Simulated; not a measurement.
# SnMn3N, HSE06: a self-consistent calculation at fixed positions

Program: an electronic-structure code (development build), plane waves with its own PAW datasets. The cell is a known structure type with other elements put in, at an estimated volume. It was generated, and needn't be a real material.

## Input

Lengths are in Å, energies in eV and positions fractional. Keys for the starting density, mixing and convergence are left out.

```yaml
crystal:
  lattice:
    - [4.0552269, 0.0, 0.0]
    - [0.0, 4.0552269, 0.0]
    - [0.0, 0.0, 4.0552269]
  atoms:
    - { symbol: Sn, position: [0.0, 0.0, 0.0] }
    - { symbol: Mn, position: [0.0, 0.5, 0.5], spin: 4.5 }
    - { symbol: Mn, position: [0.5, 0.0, 0.5], spin: 4.5 }
    - { symbol: Mn, position: [0.5, 0.5, 0.0], spin: 4.5 }
    - { symbol: "N", position: [0.5, 0.5, 0.5] }
kpoints:
  mp_grid: { grid: [5, 5, 5], shift: [0, 0, 0] }
magnetization:
  spin_polarized: true
scf:
  occupations: { method: fermi_dirac, width: 0.0124 }
hamiltonian:
  pseudopotentials: { kind: paw }
  xc: hse06
basis:
  ecutwfc: 420
```

## Result

- Free energy: -18107.2528 eV per cell, -3621.4506 eV per atom (its zero depends on the PAW datasets)
- Energy extrapolated to zero smearing: -18107.2525 eV per cell
- Valence electrons: 64
- k-points at the start of the run: 10
- Spin: collinear
- Total spin moment of the cell: about 3.8 μB

Electrons near each atom are the smooth valence density's integral over a sphere (radii in Å: Sn 1.40, Mn 1.40, N 1.02). The spheres may overlap, only waves up to 11 Å⁻¹ are summed, and the values aren't ionic charges. The spin moments are the program's own, from other spheres that don't overlap.

| Atom | Electrons | Spin moment, μB |
|---|---|---|
| Sn 1 | 12.54 | -0.06 |
| Mn 2 | 14.62 | -3.51 |
| Mn 3 | 14.60 | 3.49 |
| Mn 4 | 14.60 | 3.49 |
| N 5 | 5.10 | -0.04 |

Long-wave Fourier components of the smooth valence density, as its integral over the cell times exp(-iG·r), in electrons:

| h k l | d, Å | Re | Im |
|---|---|---|---|
| 0 0 1 | 4.055 | -5.93 | 0.00 |
| 0 1 0 | 4.055 | -5.93 | 0.00 |
| 1 0 0 | 4.055 | -5.87 | 0.00 |
| 0 1 1 | 2.868 | 1.06 | 0.00 |
| 0 1 -1 | 2.868 | 1.06 | 0.00 |
| 1 0 1 | 2.868 | 1.07 | 0.00 |
| 1 0 -1 | 2.868 | 1.07 | 0.00 |
| 1 1 0 | 2.868 | 1.07 | 0.00 |
| 1 -1 0 | 2.868 | 1.07 | 0.00 |
| 1 1 1 | 2.341 | 29.7 | 0.00 |
| 1 1 -1 | 2.341 | 29.7 | 0.00 |
| 1 -1 1 | 2.341 | 29.7 | 0.00 |
| 1 -1 -1 | 2.341 | 29.7 | 0.00 |
| 0 0 2 | 2.028 | 30.3 | 0.00 |

This state isn't known to be the ground state.
